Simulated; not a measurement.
# S10Hf2, r2SCAN: a self-consistent calculation at fixed positions

Program: an electronic-structure code (development build), plane waves with its own PAW datasets. The cell is a known structure type with other elements put in, then strained and with its atoms displaced. It was generated, and needn't be a real material.

## Input

Lengths are in Å, energies in eV and positions fractional. Keys for the starting density, mixing and convergence are left out.

```yaml
crystal:
  lattice:
    - [-0.00237, 3.90613, 0.019423]
    - [9.789618, -1.958967, 0.075832]
    - [0.811507, -0.034829, -6.874122]
  atoms:
    - { symbol: S, position: [0.963178, 0.901834, 0.156259] }
    - { symbol: S, position: [0.061142, 0.09366, 0.866755] }
    - { symbol: S, position: [0.41955, 0.85103, 0.364087] }
    - { symbol: S, position: [0.599101, 0.173068, 0.621477] }
    - { symbol: S, position: [0.257506, 0.505639, 0.784245] }
    - { symbol: S, position: [0.749096, 0.514867, 0.204878] }
    - { symbol: S, position: [0.250599, 0.573503, 0.425083] }
    - { symbol: S, position: [0.70832, 0.411653, 0.564653] }
    - { symbol: S, position: [0.922645, 0.835665, 0.816479] }
    - { symbol: S, position: [0.116692, 0.175069, 0.163624] }
    - { symbol: Hf, position: [0.313068, 0.710221, 0.038385] }
    - { symbol: Hf, position: [0.625219, 0.291406, 0.945153] }
kpoints:
  mp_grid: { grid: [5, 2, 3], shift: [0.0, 0.5, 0.0] }
magnetization:
  spin_polarized: false
scf:
  occupations: { method: methfessel_paxton, width: 0.0854 }
  lower_state_search: "off"
hamiltonian:
  pseudopotentials: { kind: paw }
  xc: r2scan
basis:
  ecutwfc: 500
```

## Result

- Free energy: -40522.5942 eV per cell, -3376.8828 eV per atom (its zero depends on the PAW datasets)
- Energy extrapolated to zero smearing: -40522.5953 eV per cell
- Valence electrons: 112
- k-points at the start of the run: 15
- Spin: not polarised

Electrons near each atom are the smooth valence density's integral over a sphere (radii in Å: S 1.32, Hf 1.40). The spheres may overlap, only waves up to 11 Å⁻¹ are summed, and the values aren't ionic charges.

| Atom | Electrons |
|---|---|
| S 1 | 5.24 |
| S 2 | 5.28 |
| S 3 | 5.10 |
| S 4 | 5.17 |
| S 5 | 5.22 |
| S 6 | 5.24 |
| S 7 | 5.14 |
| S 8 | 5.15 |
| S 9 | 5.27 |
| S 10 | 5.32 |
| Hf 11 | 23.68 |
| Hf 12 | 23.72 |

Long-wave Fourier components of the smooth valence density, as its integral over the cell times exp(-iG·r), in electrons:

| h k l | d, Å | Re | Im |
|---|---|---|---|
| 0 1 0 | 9.731 | -12.9 | -0.14 |
| 0 0 1 | 6.881 | 42.3 | 1.70 |
| 0 1 1 | 5.930 | 15.1 | 0.16 |
| 0 1 -1 | 5.351 | -19.6 | 1.90 |
| 0 2 0 | 4.865 | -30.1 | 0.63 |
| 0 2 1 | 4.193 | -38.0 | -3.76 |
| 1 -1 0 | 3.830 | -21.1 | -6.77 |
| 1 0 0 | 3.830 | -16.0 | -5.33 |
| 0 2 -1 | 3.784 | -28.3 | 1.06 |
| 0 0 2 | 3.440 | 24.0 | 2.92 |
| 1 -1 -1 | 3.392 | -18.5 | -4.92 |
| 1 0 1 | 3.363 | -18.3 | -7.85 |
| 0 1 2 | 3.360 | 2.65 | -0.35 |
| 1 -2 0 | 3.346 | 39.4 | 6.29 |

This state isn't known to be the ground state.
